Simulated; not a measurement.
# P4Si2Mg2, PBE: a self-consistent calculation at fixed positions

Program: an electronic-structure code (development build), plane waves with its own PAW datasets. The cell matches entry 1568223 of the Crystallography Open Database, at 1.007 times its volume per atom.

## Input

Lengths are in Å, energies in eV and positions fractional. Keys for the starting density, mixing and convergence are left out.

```yaml
crystal:
  lattice:
    - [0.0, 5.729445, 0.0]
    - [5.729445, 0.0, 0.0]
    - [2.864723, 2.864723, -5.049201]
  atoms:
    - { symbol: P, position: [0.6679, 0.125, 0.25] }
    - { symbol: P, position: [0.875, 0.9179, 0.75] }
    - { symbol: P, position: [0.0821, 0.625, 0.25] }
    - { symbol: P, position: [0.375, 0.3321, 0.75] }
    - { symbol: Si, position: [0.0, 0.0, 0.0] }
    - { symbol: Si, position: [0.75, 0.25, 0.5] }
    - { symbol: Mg, position: [0.25, 0.75, 0.5] }
    - { symbol: Mg, position: [0.5, 0.5, 0.0] }
kpoints:
  mp_grid: { grid: [4, 4, 4], shift: [0.0, 0.0, 0.5] }
magnetization:
  spin_polarized: false
scf:
  occupations: { method: fermi_dirac }
  lower_state_search: "off"
hamiltonian:
  pseudopotentials: { kind: paw }
  xc: pbe
basis:
  ecutwfc: 420
```

## Result

- Free energy: -8145.4672 eV per cell, -1018.1834 eV per atom (its zero depends on the PAW datasets)
- Energy extrapolated to zero smearing: -8145.4672 eV per cell
- Valence electrons: 48
- k-points at the start of the run: 11
- Spin: not polarised

Electrons near each atom are the smooth valence density's integral over a sphere (radii in Å: P 1.39, Si 1.40, Mg 1.40). The spheres may overlap, only waves up to 11 Å⁻¹ are summed, and the values aren't ionic charges.

| Atom | Electrons |
|---|---|
| P 1 | 4.76 |
| P 2 | 4.76 |
| P 3 | 4.76 |
| P 4 | 4.76 |
| Si 5 | 3.72 |
| Si 6 | 3.72 |
| Mg 7 | 9.06 |
| Mg 8 | 9.06 |

Long-wave Fourier components of the smooth valence density, as its integral over the cell times exp(-iG·r), in electrons:

| h k l | d, Å | Re | Im |
|---|---|---|---|
| 0 1 1 | 4.983 | -4.72 | -4.72 |
| 1 0 0 | 4.983 | -4.72 | -4.72 |
| 0 1 0 | 4.983 | -4.72 | 4.72 |
| 1 0 1 | 4.983 | -4.72 | 4.72 |
| 1 1 0 | 3.160 | 16.8 | 8.00 |
| 1 1 2 | 3.160 | 16.8 | -8.00 |
| 1 -1 -1 | 3.160 | 16.8 | -8.00 |
| 1 -1 1 | 3.160 | 16.8 | 8.00 |
| 1 0 -1 | 2.902 | -6.80 | 6.80 |
| 0 1 2 | 2.902 | -6.80 | 6.80 |
| 0 1 -1 | 2.902 | -6.80 | -6.80 |
| 1 0 2 | 2.902 | -6.80 | -6.80 |
| 0 2 1 | 2.865 | 9.53 | 0.00 |
| 2 0 1 | 2.865 | 9.53 | 0.00 |

This state isn't known to be the ground state.
